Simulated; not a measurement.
# Yb2Au4Si8, a composed functional: a self-consistent calculation at fixed positions

Program: an electronic-structure code (development build), plane waves with its own PAW datasets. The cell is a known structure type with other elements put in, then strained and with its atoms displaced. It was generated, and needn't be a real material.

## Input

Lengths are in Å, energies in eV and positions fractional. Keys for the starting density, mixing and convergence are left out.

```yaml
crystal:
  lattice:
    - [6.876658, 0.089024, -0.115522]
    - [0.052836, 4.11623, 0.028359]
    - [-2.777542, 0.022825, 8.505453]
  atoms:
    - { symbol: Yb, position: [0.201517, 0.741348, 0.813375] }
    - { symbol: Yb, position: [0.838188, 0.203631, 0.223802] }
    - { symbol: Au, position: [0.276039, 0.215455, 0.061394] }
    - { symbol: Au, position: [0.789226, 0.816479, 0.946665] }
    - { symbol: Au, position: [0.268767, 0.237026, 0.583707] }
    - { symbol: Au, position: [0.713432, 0.743934, 0.415235] }
    - { symbol: Si, position: [0.897876, 0.308481, 0.873777] }
    - { symbol: Si, position: [0.129275, 0.746829, 0.134148] }
    - { symbol: Si, position: [0.896179, 0.220058, 0.546731] }
    - { symbol: Si, position: [0.131297, 0.737601, 0.406595] }
    - { symbol: Si, position: [0.467074, 0.28297, 0.369856] }
    - { symbol: Si, position: [0.520974, 0.696118, 0.633871] }
    - { symbol: Si, position: [0.487417, 0.291382, 0.880104] }
    - { symbol: Si, position: [0.494616, 0.741648, 0.123378] }
kpoints:
  mp_grid: { grid: [3, 5, 2], shift: [0.5, 0.0, 0.0] }
magnetization:
  spin_polarized: false
scf:
  occupations: { method: fermi_dirac }
  lower_state_search: "off"
hamiltonian:
  pseudopotentials: { kind: paw }
  xc: { exchange: { b88: 0.16, pbe: 0.84 }, correlation: pbe }
basis:
  ecutwfc: 420
```

## Result

- Free energy: -85313.3415 eV per cell, -6093.8101 eV per atom (its zero depends on the PAW datasets)
- Energy extrapolated to zero smearing: -85313.2293 eV per cell
- Valence electrons: 156
- k-points at the start of the run: 16
- Spin: not polarised

Electrons near each atom are the smooth valence density's integral over a sphere (radii in Å: Yb 1.40, Au 1.40, Si 1.40). The spheres may overlap, only waves up to 11 Å⁻¹ are summed, and the values aren't ionic charges.

| Atom | Electrons |
|---|---|
| Yb 1 | 22.29 |
| Yb 2 | 22.24 |
| Au 3 | 18.36 |
| Au 4 | 18.23 |
| Au 5 | 18.18 |
| Au 6 | 18.18 |
| Si 7 | 3.57 |
| Si 8 | 3.74 |
| Si 9 | 3.44 |
| Si 10 | 3.38 |
| Si 11 | 3.25 |
| Si 12 | 3.19 |
| Si 13 | 3.42 |
| Si 14 | 3.58 |

Long-wave Fourier components of the smooth valence density, as its integral over the cell times exp(-iG·r), in electrons:

| h k l | d, Å | Re | Im |
|---|---|---|---|
| 0 0 1 | 8.457 | 13.9 | -3.41 |
| 1 0 0 | 6.499 | 10.5 | -4.20 |
| 1 0 -1 | 6.229 | -27.5 | -2.62 |
| 1 0 1 | 4.493 | 43.4 | -6.49 |
| 1 0 -2 | 4.232 | 12.1 | -5.57 |
| 0 0 2 | 4.229 | 6.51 | 7.47 |
| 0 1 0 | 4.115 | 11.9 | 0.15 |
| 0 1 1 | 3.721 | -18.2 | -1.28 |
| 0 1 -1 | 3.679 | 33.1 | 9.29 |
| 1 1 0 | 3.523 | -11.0 | 5.76 |
| 1 1 -1 | 3.461 | 21.1 | 11.6 |
| 1 -1 0 | 3.432 | 19.2 | 6.51 |
| 2 0 -1 | 3.432 | -25.2 | 15.3 |
| 1 -1 -1 | 3.406 | -22.5 | 1.54 |

This state isn't known to be the ground state.
